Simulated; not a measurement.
# S7KAs2InSn2LaNi2, a composed functional: a self-consistent calculation at fixed positions

Program: an electronic-structure code (development build), plane waves with its own PAW datasets. The cell is a stack of two films. It was generated, and needn't be a real material.

## Input

Lengths are in Å, energies in eV and positions fractional. Keys for the starting density, mixing and convergence are left out.

```yaml
crystal:
  lattice:
    - [6.162437, -0.047305, -0.013004]
    - [-0.373132, -6.237886, 0.042916]
    - [-0.020429, -0.064697, 10.073789]
  atoms:
    - { symbol: S, position: [0.853307, 0.872386, 0.609169] }
    - { symbol: S, position: [0.454102, 0.457518, 0.202075] }
    - { symbol: S, position: [0.699331, 0.987812, 0.293733] }
    - { symbol: S, position: [0.332722, 0.621264, 0.530007] }
    - { symbol: K, position: [0.236322, 0.981432, 0.066092] }
    - { symbol: As, position: [0.846247, 0.105452, 0.471181] }
    - { symbol: As, position: [0.236112, 0.474688, 0.352541] }
    - { symbol: In, position: [0.716053, 0.6119, 0.419587] }
    - { symbol: S, position: [0.165289, 0.170586, 0.413145] }
    - { symbol: S, position: [0.750502, 0.318216, 0.580535] }
    - { symbol: S, position: [0.001423, 0.565297, 0.245422] }
    - { symbol: Sn, position: [0.99412, 0.457564, 0.781262] }
    - { symbol: Sn, position: [0.62007, 0.444871, 0.898063] }
    - { symbol: La, position: [0.805445, 0.944383, 0.853276] }
    - { symbol: Ni, position: [0.294257, 0.180321, 0.836845] }
    - { symbol: Ni, position: [0.310185, 0.682696, 0.841835] }
kpoints:
  mp_grid: { grid: [3, 3, 2], shift: [0.5, 0.0, 0.0] }
magnetization:
  spin_polarized: false
scf:
  occupations: { method: fermi_dirac }
  lower_state_search: "off"
hamiltonian:
  pseudopotentials: { kind: paw }
  xc: { exchange: slater, correlation: lyp }
basis:
  ecutwfc: 420
```

## Result

- Free energy: -51450.3131 eV per cell, -3215.6446 eV per atom (its zero depends on the PAW datasets)
- Energy extrapolated to zero smearing: -51450.1981 eV per cell
- Valence electrons: 169
- k-points at the start of the run: 10
- Spin: not polarised

Electrons near each atom are the smooth valence density's integral over a sphere (radii in Å: S 1.32, K 1.40, As 1.40, In 1.40, Sn 1.40, La 1.40, Ni 1.38). The spheres may overlap, only waves up to 11 Å⁻¹ are summed, and the values aren't ionic charges.

| Atom | Electrons |
|---|---|
| S 1 | 5.70 |
| S 2 | 5.42 |
| S 3 | 5.33 |
| S 4 | 5.38 |
| K 5 | 7.89 |
| As 6 | 15.62 |
| As 7 | 15.61 |
| In 8 | 11.58 |
| S 9 | 5.76 |
| S 10 | 5.91 |
| S 11 | 5.70 |
| Sn 12 | 12.44 |
| Sn 13 | 12.41 |
| La 14 | 8.24 |
| Ni 15 | 17.31 |
| Ni 16 | 17.40 |

Long-wave Fourier components of the smooth valence density, as its integral over the cell times exp(-iG·r), in electrons:

| h k l | d, Å | Re | Im |
|---|---|---|---|
| 0 0 1 | 10.073 | -7.09 | 23.1 |
| 0 1 0 | 6.240 | -22.8 | -7.36 |
| 1 0 0 | 6.154 | 3.86 | -10.9 |
| 0 1 1 | 5.336 | 4.52 | 4.48 |
| 0 1 -1 | 5.274 | 0.09 | 1.54 |
| 1 0 -1 | 5.260 | -22.8 | -24.2 |
| 1 0 1 | 5.244 | -10.1 | -25.9 |
| 0 0 2 | 5.037 | -7.36 | 65.2 |
| 1 -1 0 | 4.500 | 10.2 | 16.0 |
| 1 1 0 | 4.272 | 8.04 | 5.01 |
| 1 -1 -1 | 4.127 | -10.3 | -18.9 |
| 1 -1 1 | 4.091 | 3.73 | -33.8 |
| 0 1 2 | 3.945 | 21.9 | -22.1 |
| 1 1 1 | 3.942 | 7.17 | -7.33 |

This state isn't known to be the ground state.
